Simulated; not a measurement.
# Te4As4Ca2, PBE with spin-orbit coupling: a self-consistent calculation at fixed positions

Program: an electronic-structure code (development build), plane waves with its own PAW datasets. The cell is a known structure type with other elements put in, then strained and with its atoms displaced. It was generated, and needn't be a real material.

## Input

Lengths are in Å, energies in eV and positions fractional. Keys for the starting density, mixing and convergence are left out.

```yaml
crystal:
  lattice:
    - [4.419669, 0.128628, -0.058642]
    - [-2.098439, 3.740267, 0.122082]
    - [-0.250589, 0.457703, 17.747231]
  atoms:
    - { symbol: Te, position: [0.339107, 0.663633, 0.168798] }
    - { symbol: Te, position: [0.682994, 0.351358, 0.671587] }
    - { symbol: Te, position: [0.331059, 0.660709, 0.327715] }
    - { symbol: Te, position: [0.650513, 0.317074, 0.831755] }
    - { symbol: As, position: [0.336722, 0.662597, 0.605249] }
    - { symbol: As, position: [0.680855, 0.334736, 0.105255] }
    - { symbol: As, position: [0.321217, 0.650637, 0.893924] }
    - { symbol: As, position: [0.651604, 0.329902, 0.393601] }
    - { symbol: Ca, position: [0.988923, 0.98267, 0.997832] }
    - { symbol: Ca, position: [0.991919, 0.007596, 0.501898] }
kpoints:
  mp_grid: { grid: [5, 5, 1], shift: [0.0, 0.5, 0.5] }
magnetization:
  noncollinear: true
  spin_orbit: true
scf:
  occupations: { method: fermi_dirac, width: 0.1024 }
hamiltonian:
  pseudopotentials: { kind: paw_fr }
  xc: pbe
basis:
  ecutwfc: 420
```

## Result

- Free energy: -50988.8502 eV per cell, -5098.8850 eV per atom (its zero depends on the PAW datasets)
- Energy extrapolated to zero smearing: -50988.7010 eV per cell
- Valence electrons: 144
- k-points at the start of the run: 13
- Spin: spinor wavefunctions, with every site's spin moment under 0.01 μB

Electrons near each atom are the smooth valence density's integral over a sphere (radii in Å: Te 1.40, As 1.40, Ca 1.40). The spheres may overlap, only waves up to 11 Å⁻¹ are summed, and the values aren't ionic charges.

| Atom | Electrons |
|---|---|
| Te 1 | 14.05 |
| Te 2 | 14.05 |
| Te 3 | 14.06 |
| Te 4 | 14.06 |
| As 5 | 13.98 |
| As 6 | 13.97 |
| As 7 | 13.99 |
| As 8 | 13.97 |
| Ca 9 | 8.39 |
| Ca 10 | 8.38 |

Long-wave Fourier components of the smooth valence density, as its integral over the cell times exp(-iG·r), in electrons:

| h k l | d, Å | Re | Im |
|---|---|---|---|
| 0 0 1 | 17.725 | 0.61 | 0.17 |
| 0 0 2 | 8.863 | -0.16 | 0.09 |
| 0 0 3 | 5.908 | -0.03 | 0.99 |
| 0 0 4 | 4.431 | -49.3 | -0.49 |
| 1 0 0 | 3.917 | -32.2 | 0.44 |
| 1 0 1 | 3.825 | -8.20 | 1.03 |
| 1 0 -1 | 3.825 | 9.83 | -0.59 |
| 0 1 0 | 3.796 | -33.8 | -0.60 |
| 0 1 1 | 3.751 | 9.14 | -0.01 |
| 1 -1 0 | 3.720 | -30.2 | 1.24 |
| 1 -1 -1 | 3.678 | -10.6 | -0.32 |
| 0 1 -1 | 3.673 | -8.89 | 0.40 |
| 1 -1 1 | 3.605 | 7.57 | -0.17 |
| 1 0 2 | 3.583 | 21.2 | -1.30 |

This state isn't known to be the ground state.
